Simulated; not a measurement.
# In2Au4Pr2, PBE: a self-consistent calculation at fixed positions

Program: an electronic-structure code (development build), plane waves with its own PAW datasets. The cell is strained, with displaced atoms. It was generated, and needn't be a real material.

## Input

Lengths are in Å, energies in eV and positions fractional. Keys for the starting density, mixing and convergence are left out.

```yaml
crystal:
  lattice:
    - [-3.483196, 6.963049, 3.481022]
    - [3.482378, -0.001003, 3.482209]
    - [3.482719, 3.481957, -0.001343]
  atoms:
    - { symbol: In, position: [0.008595, 0.95955, 0.018549] }
    - { symbol: In, position: [0.491552, 0.515318, 0.01058] }
    - { symbol: Au, position: [0.111906, 0.350557, 0.268184] }
    - { symbol: Au, position: [0.61994, 0.874743, 0.228923] }
    - { symbol: Au, position: [0.389413, 0.119868, 0.735118] }
    - { symbol: Au, position: [0.878176, 0.620461, 0.721756] }
    - { symbol: Pr, position: [0.25022, 0.771962, 0.477976] }
    - { symbol: Pr, position: [0.764261, 0.267034, 0.466843] }
kpoints:
  mp_grid: { grid: [3, 4, 5], shift: [0.5, 0.5, 0.0] }
magnetization:
  spin_polarized: false
scf:
  occupations: { method: fermi_dirac }
  lower_state_search: "off"
hamiltonian:
  pseudopotentials: { kind: paw }
  xc: pbe
basis:
  ecutwfc: 420
```

## Result

- Free energy: -77665.9345 eV per cell, -9708.2418 eV per atom (its zero depends on the PAW datasets)
- Energy extrapolated to zero smearing: -77665.5189 eV per cell
- Valence electrons: 128
- k-points at the start of the run: 30
- Spin: not polarised

Electrons near each atom are the smooth valence density's integral over a sphere (radii in Å: In 1.40, Au 1.40, Pr 1.40). The spheres may overlap, only waves up to 11 Å⁻¹ are summed, and the values aren't ionic charges.

| Atom | Electrons |
|---|---|
| In 1 | 11.51 |
| In 2 | 11.49 |
| Au 3 | 17.97 |
| Au 4 | 17.89 |
| Au 5 | 17.92 |
| Au 6 | 17.93 |
| Pr 7 | 10.51 |
| Pr 8 | 10.53 |

Long-wave Fourier components of the smooth valence density, as its integral over the cell times exp(-iG·r), in electrons:

| h k l | d, Å | Re | Im |
|---|---|---|---|
| 1 0 0 | 8.041 | 0.76 | 0.28 |
| 0 1 0 | 4.200 | 1.73 | 1.89 |
| 1 0 1 | 4.200 | -3.92 | -1.35 |
| 0 1 1 | 4.200 | 1.08 | 3.20 |
| 0 0 1 | 4.022 | -0.44 | -4.50 |
| 1 -1 0 | 4.022 | 0.68 | -2.59 |
| 2 0 0 | 4.021 | 9.46 | 1.39 |
| 1 1 1 | 4.020 | 1.97 | -0.35 |
| 1 -1 -1 | 3.483 | -22.0 | 5.47 |
| 1 1 0 | 3.483 | -22.2 | -3.85 |
| 2 0 1 | 3.482 | -22.0 | -4.33 |
| 1 0 -1 | 3.196 | -3.76 | 2.12 |
| 2 -1 0 | 3.196 | 0.26 | -3.83 |
| 2 1 1 | 3.195 | 1.28 | 2.77 |

This state isn't known to be the ground state.
